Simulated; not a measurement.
# B3N6NaSr4, r2SCAN: a self-consistent calculation at fixed positions

Program: an electronic-structure code (development build), plane waves with its own PAW datasets. The cell is strained, with displaced atoms. It was generated, and needn't be a real material.

## Input

Lengths are in Å, energies in eV and positions fractional. Keys for the starting density, mixing and convergence are left out.

```yaml
crystal:
  lattice:
    - [-3.781182, 3.782859, 3.960282]
    - [3.787793, -3.796292, 3.980326]
    - [3.90746, 3.92257, -3.973715]
  atoms:
    - { symbol: B, position: [0.994399, 0.482685, 0.493854] }
    - { symbol: B, position: [0.490013, 0.004873, 0.504265] }
    - { symbol: B, position: [0.490588, 0.502919, 0.001329] }
    - { symbol: "N", position: [0.986873, 0.317468, 0.315629] }
    - { symbol: "N", position: [0.340293, 0.996546, 0.327709] }
    - { symbol: "N", position: [0.00167, 0.675457, 0.662253] }
    - { symbol: "N", position: [0.671614, 0.999195, 0.669733] }
    - { symbol: "N", position: [0.319903, 0.325188, 0.000934] }
    - { symbol: "N", position: [0.678357, 0.666497, 0.992245] }
    - { symbol: Na, position: [0.012093, 0.007511, 0.003347] }
    - { symbol: Sr, position: [0.509076, 0.500577, 0.503799] }
    - { symbol: Sr, position: [0.491166, 0.983338, 0.982419] }
    - { symbol: Sr, position: [0.988895, 0.997585, 0.494957] }
    - { symbol: Sr, position: [0.989865, 0.484141, 0.983843] }
kpoints:
  mp_grid: { grid: [3, 3, 3], shift: [0.5, 0.0, 0.5] }
magnetization:
  spin_polarized: false
scf:
  occupations: { method: fermi_dirac }
  lower_state_search: "off"
hamiltonian:
  pseudopotentials: { kind: paw }
  xc: r2scan
basis:
  ecutwfc: 500
```

## Result

- Free energy: -18503.8800 eV per cell, -1321.7057 eV per atom (its zero depends on the PAW datasets)
- Energy extrapolated to zero smearing: -18503.8800 eV per cell
- Valence electrons: 88
- k-points at the start of the run: 14
- Spin: not polarised

Electrons near each atom are the smooth valence density's integral over a sphere (radii in Å: B 1.15, N 1.02, Na 1.40, Sr 1.40). The spheres may overlap, only waves up to 11 Å⁻¹ are summed, and the values aren't ionic charges.

| Atom | Electrons |
|---|---|
| B 1 | 4.48 |
| B 2 | 4.75 |
| B 3 | 3.93 |
| N 4 | 5.12 |
| N 5 | 5.20 |
| N 6 | 5.04 |
| N 7 | 5.06 |
| N 8 | 5.02 |
| N 9 | 4.96 |
| Na 10 | 8.38 |
| Sr 11 | 7.99 |
| Sr 12 | 8.00 |
| Sr 13 | 7.99 |
| Sr 14 | 8.00 |

Long-wave Fourier components of the smooth valence density, as its integral over the cell times exp(-iG·r), in electrons:

| h k l | d, Å | Re | Im |
|---|---|---|---|
| 0 1 -1 | 5.538 | 6.38 | -0.27 |
| 0 0 1 | 5.534 | 6.28 | 1.19 |
| 0 1 0 | 5.530 | 6.71 | -0.54 |
| 1 0 -1 | 5.520 | 6.68 | -0.98 |
| 1 0 0 | 5.519 | 6.38 | 0.74 |
| 1 -1 0 | 5.356 | 5.86 | 0.54 |
| 1 1 -1 | 3.970 | 0.24 | -1.58 |
| 1 -1 1 | 3.851 | 1.14 | -0.11 |
| 1 -1 -1 | 3.846 | 0.80 | 1.34 |
| 1 1 -2 | 3.228 | -6.91 | 0.42 |
| 1 1 0 | 3.224 | -5.72 | -2.76 |
| 0 1 -2 | 3.198 | -5.59 | -0.09 |
| 0 2 -1 | 3.195 | -5.58 | 0.09 |
| 0 1 1 | 3.193 | -6.43 | -1.16 |

This state isn't known to be the ground state.
